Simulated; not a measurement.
# Ge2As, a composed functional: a self-consistent calculation at fixed positions

Program: an electronic-structure code (development build), plane waves with its own PAW datasets. The cell is a known structure type with other elements put in, then strained and with its atoms displaced. It was generated, and needn't be a real material.

## Input

Lengths are in Å, energies in eV and positions fractional. Keys for the starting density, mixing and convergence are left out.

```yaml
crystal:
  lattice:
    - [0.113486, 3.089232, 2.96835]
    - [3.054882, 0.055854, 3.025982]
    - [3.045823, 3.137804, 0.064913]
  atoms:
    - { symbol: Ge, position: [0.245838, 0.242994, 0.24159] }
    - { symbol: Ge, position: [0.773769, 0.737246, 0.753674] }
    - { symbol: As, position: [0.018212, 0.978994, 0.027437] }
kpoints:
  mp_grid: { grid: [5, 5, 5], shift: [0.0, 0.5, 0.5] }
magnetization:
  spin_polarized: false
scf:
  occupations: { method: fermi_dirac }
  lower_state_search: "off"
hamiltonian:
  pseudopotentials: { kind: paw }
  xc: { exchange: r2scan, correlation: pbe }
basis:
  ecutwfc: 500
```

## Result

- Free energy: -13466.1871 eV per cell, -4488.7290 eV per atom (its zero depends on the PAW datasets)
- Energy extrapolated to zero smearing: -13466.1649 eV per cell
- Valence electrons: 43
- k-points at the start of the run: 63
- Spin: not polarised

Electrons near each atom are the smooth valence density's integral over a sphere (radii in Å: Ge 1.40, As 1.40). The spheres may overlap, only waves up to 11 Å⁻¹ are summed, and the values aren't ionic charges.

| Atom | Electrons |
|---|---|
| Ge 1 | 12.99 |
| Ge 2 | 12.99 |
| As 3 | 14.41 |

Long-wave Fourier components of the smooth valence density, as its integral over the cell times exp(-iG·r), in electrons:

| h k l | d, Å | Re | Im |
|---|---|---|---|
| 1 1 1 | 3.570 | 8.73 | -1.74 |
| 0 1 0 | 3.485 | 10.5 | 1.42 |
| 0 0 1 | 3.466 | 11.6 | -1.86 |
| 1 0 0 | 3.394 | 12.5 | -1.34 |
| 1 0 1 | 3.084 | -9.62 | -1.98 |
| 0 1 1 | 2.990 | -9.20 | -1.88 |
| 1 1 0 | 2.963 | -9.18 | 0.16 |
| 1 1 2 | 2.185 | 22.8 | -2.05 |
| 1 2 1 | 2.149 | 23.0 | 1.01 |
| 2 1 1 | 2.138 | 22.4 | -2.73 |
| 0 1 -1 | 2.135 | 22.6 | 3.01 |
| 1 -1 0 | 2.111 | 22.3 | -3.71 |
| 1 0 -1 | 2.063 | 22.2 | -0.71 |
| 2 1 2 | 1.874 | 9.13 | -2.93 |

This state isn't known to be the ground state.
